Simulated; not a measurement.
# ZnTa2, r2SCAN: a self-consistent calculation at fixed positions

Program: an electronic-structure code (development build), plane waves with its own PAW datasets. The cell is a known structure type with other elements put in, at an estimated volume. It was generated, and needn't be a real material.

## Input

Lengths are in Å, energies in eV and positions fractional. Keys for the starting density, mixing and convergence are left out.

```yaml
crystal:
  lattice:
    - [0.0, 2.782714, 2.782714]
    - [2.782714, 0.0, 2.782714]
    - [2.782714, 2.782714, 0.0]
  atoms:
    - { symbol: Zn, position: [0.0, 0.0, 0.0] }
    - { symbol: Ta, position: [0.25, 0.25, 0.25] }
    - { symbol: Ta, position: [0.75, 0.75, 0.75] }
kpoints:
  mp_grid: { grid: [6, 6, 6], shift: [0.0, 0.0, 0.0] }
magnetization:
  spin_polarized: false
scf:
  occupations: { method: gaussian, width: 0.0205 }
  lower_state_search: "off"
hamiltonian:
  pseudopotentials: { kind: paw }
  xc: r2scan
basis:
  ecutwfc: 500
```

## Result

- Free energy: -23210.4547 eV per cell, -7736.8182 eV per atom (its zero depends on the PAW datasets)
- Energy extrapolated to zero smearing: -23210.4540 eV per cell
- Valence electrons: 38
- k-points at the start of the run: 16
- Spin: not polarised

Electrons near each atom are the smooth valence density's integral over a sphere (radii in Å: Zn 1.40, Ta 1.40). The spheres may overlap, only waves up to 11 Å⁻¹ are summed, and the values aren't ionic charges.

| Atom | Electrons |
|---|---|
| Zn 1 | 12.98 |
| Ta 2 | 11.79 |
| Ta 3 | 11.79 |

Long-wave Fourier components of the smooth valence density, as its integral over the cell times exp(-iG·r), in electrons:

| h k l | d, Å | Re | Im |
|---|---|---|---|
| 0 0 1 | 3.213 | 8.78 | 0.00 |
| 0 1 0 | 3.213 | 8.78 | 0.00 |
| 1 0 0 | 3.213 | 8.78 | 0.00 |
| 1 1 1 | 3.213 | 8.78 | 0.00 |
| 0 1 1 | 2.783 | -3.94 | 0.00 |
| 1 0 1 | 2.783 | -3.94 | 0.00 |
| 1 1 0 | 2.783 | -3.94 | 0.00 |
| 1 2 1 | 1.968 | 12.9 | 0.00 |
| 2 1 1 | 1.968 | 12.9 | 0.00 |
| 0 1 -1 | 1.968 | 12.9 | 0.00 |
| 1 0 -1 | 1.968 | 12.9 | 0.00 |
| 1 1 2 | 1.968 | 12.9 | 0.00 |
| 1 -1 0 | 1.968 | 12.9 | 0.00 |
| 1 1 -1 | 1.678 | 5.23 | 0.00 |

This state isn't known to be the ground state.
